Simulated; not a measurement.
# Ge2NdCo2, PBE +U: a self-consistent calculation at fixed positions

Program: an electronic-structure code (development build), plane waves with its own PAW datasets. The cell is a known structure type with other elements put in, at an estimated volume. It was generated, and needn't be a real material.

## Input

Lengths are in Å, energies in eV and positions fractional. Keys for the starting density, mixing and convergence are left out.

```yaml
crystal:
  lattice:
    - [0.0, 4.18480971, 0.0]
    - [4.18480971, 0.0, 0.0]
    - [2.09240435, 2.09240435, -4.87212088]
  atoms:
    - { symbol: Ge, position: [0.368, 0.368, 0.264] }
    - { symbol: Ge, position: [0.632, 0.632, 0.736] }
    - { symbol: Nd, position: [0.0, 0.0, 0.0], spin: 3.0 }
    - { symbol: Co, position: [0.75, 0.25, 0.5], spin: -3.0 }
    - { symbol: Co, position: [0.25, 0.75, 0.5], spin: 3.0 }
kpoints:
  mp_grid: { grid: [5, 5, 4], shift: [0.5, 0.5, 0.0] }
magnetization:
  spin_polarized: true
scf:
  occupations: { method: cold, width: 0.0216 }
hamiltonian:
  pseudopotentials: { kind: paw }
  xc: pbe
  hubbard:
    projectors: all-electron-ortho-atomic
    sites: [{ species: Co, l: d, u_eff: 4.36 }]
basis:
  ecutwfc: 420
```

## Result

- Free energy: -26170.9058 eV per cell, -5234.1812 eV per atom (its zero depends on the PAW datasets)
- Energy extrapolated to zero smearing: -26170.9058 eV per cell
- Valence electrons: 76
- k-points at the start of the run: 51 (the crystal's symmetry wasn't imposed)
- Spin: collinear
- Total spin moment of the cell: about 3.2 μB

Electrons near each atom are the smooth valence density's integral over a sphere (radii in Å: Ge 1.40, Nd 1.40, Co 1.39). The spheres may overlap, only waves up to 11 Å⁻¹ are summed, and the values aren't ionic charges. The spin moments are the program's own, from other spheres that don't overlap.

| Atom | Electrons | Spin moment, μB |
|---|---|---|
| Ge 1 | 13.37 | -0.01 |
| Ge 2 | 13.37 | -0.01 |
| Nd 3 | 11.56 | 3.16 |
| Co 4 | 16.81 | -1.78 |
| Co 5 | 16.81 | 1.77 |

Long-wave Fourier components of the smooth valence density, as its integral over the cell times exp(-iG·r), in electrons:

| h k l | d, Å | Re | Im |
|---|---|---|---|
| 0 0 1 | 4.872 | -21.9 | 0.00 |
| 0 1 0 | 3.845 | -6.27 | 0.00 |
| 1 0 0 | 3.845 | -6.28 | 0.00 |
| 0 1 1 | 3.845 | -6.27 | 0.00 |
| 1 0 1 | 3.845 | -6.28 | 0.00 |
| 1 -1 0 | 2.959 | 0.58 | 0.00 |
| 1 1 1 | 2.959 | 0.58 | 0.00 |
| 0 1 -1 | 2.566 | 19.2 | -0.01 |
| 1 0 -1 | 2.566 | 19.2 | 0.00 |
| 0 1 2 | 2.566 | 19.2 | 0.01 |
| 1 0 2 | 2.566 | 19.2 | 0.00 |
| 1 1 0 | 2.529 | 26.4 | 0.00 |
| 1 -1 1 | 2.529 | 26.4 | 0.00 |
| 1 -1 -1 | 2.529 | 26.4 | 0.00 |

This state isn't known to be the ground state. An open f shell has many self-consistent states, and a run often ends in a higher one.
